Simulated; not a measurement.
# PdI2Cu2Br4, r2SCAN: a self-consistent calculation at fixed positions

Program: an electronic-structure code (development build), plane waves with its own PAW datasets. The cell is a known structure type with other elements put in, at an estimated volume. It was generated, and needn't be a real material.

## Input

Lengths are in Å, energies in eV and positions fractional. Keys for the starting density, mixing and convergence are left out.

```yaml
crystal:
  lattice:
    - [-3.94073, 3.94073, 4.217244]
    - [3.94073, -3.94073, 4.217244]
    - [3.94073, 3.94073, -4.217244]
  atoms:
    - { symbol: Pd, position: [0.0, 0.0, 0.0] }
    - { symbol: I, position: [0.34815, 0.34815, 0.0] }
    - { symbol: I, position: [0.65185, 0.65185, 0.0] }
    - { symbol: Cu, position: [0.75, 0.25, 0.5] }
    - { symbol: Cu, position: [0.25, 0.75, 0.5] }
    - { symbol: Br, position: [0.20356, 0.20356, 0.40712] }
    - { symbol: Br, position: [0.20356, 0.79644, 0.0] }
    - { symbol: Br, position: [0.79644, 0.79644, 0.59288] }
    - { symbol: Br, position: [0.79644, 0.20356, 0.0] }
kpoints:
  mp_grid: { grid: [3, 3, 3], shift: [0.0, 0.0, 0.0] }
magnetization:
  spin_polarized: false
scf:
  occupations: { method: fermi_dirac, width: 0.0337 }
  lower_state_search: "off"
hamiltonian:
  pseudopotentials: { kind: paw }
  xc: r2scan
basis:
  ecutwfc: 500
```

## Result

- Free energy: -46472.2108 eV per cell, -5163.5790 eV per atom (its zero depends on the PAW datasets)
- Energy extrapolated to zero smearing: -46472.2105 eV per cell
- Valence electrons: 118
- k-points at the start of the run: 6
- Spin: not polarised

Electrons near each atom are the smooth valence density's integral over a sphere (radii in Å: Pd 1.40, I 1.40, Cu 1.40, Br 1.40). The spheres may overlap, only waves up to 11 Å⁻¹ are summed, and the values aren't ionic charges.

| Atom | Electrons |
|---|---|
| Pd 1 | 17.93 |
| I 2 | 15.14 |
| I 3 | 15.14 |
| Cu 4 | 17.69 |
| Cu 5 | 17.69 |
| Br 6 | 6.19 |
| Br 7 | 6.19 |
| Br 8 | 6.19 |
| Br 9 | 6.19 |

Long-wave Fourier components of the smooth valence density, as its integral over the cell times exp(-iG·r), in electrons:

| h k l | d, Å | Re | Im |
|---|---|---|---|
| 0 1 0 | 5.759 | 5.38 | 0.00 |
| 0 1 -1 | 5.759 | 5.38 | 0.00 |
| 1 0 0 | 5.759 | 5.38 | 0.00 |
| 1 0 -1 | 5.759 | 5.38 | 0.00 |
| 0 0 1 | 5.573 | 11.4 | 0.00 |
| 1 -1 0 | 5.573 | 11.4 | 0.00 |
| 1 1 -1 | 4.217 | -9.11 | 0.00 |
| 1 -1 1 | 3.941 | 56.0 | 0.00 |
| 1 -1 -1 | 3.941 | 56.0 | 0.00 |
| 2 0 -1 | 3.363 | 36.7 | 0.00 |
| 0 2 -1 | 3.363 | 36.7 | 0.00 |
| 1 1 0 | 3.363 | 36.7 | 0.00 |
| 1 1 -2 | 3.363 | 36.7 | 0.00 |
| 0 1 1 | 3.252 | -3.32 | 0.00 |

This state isn't known to be the ground state.
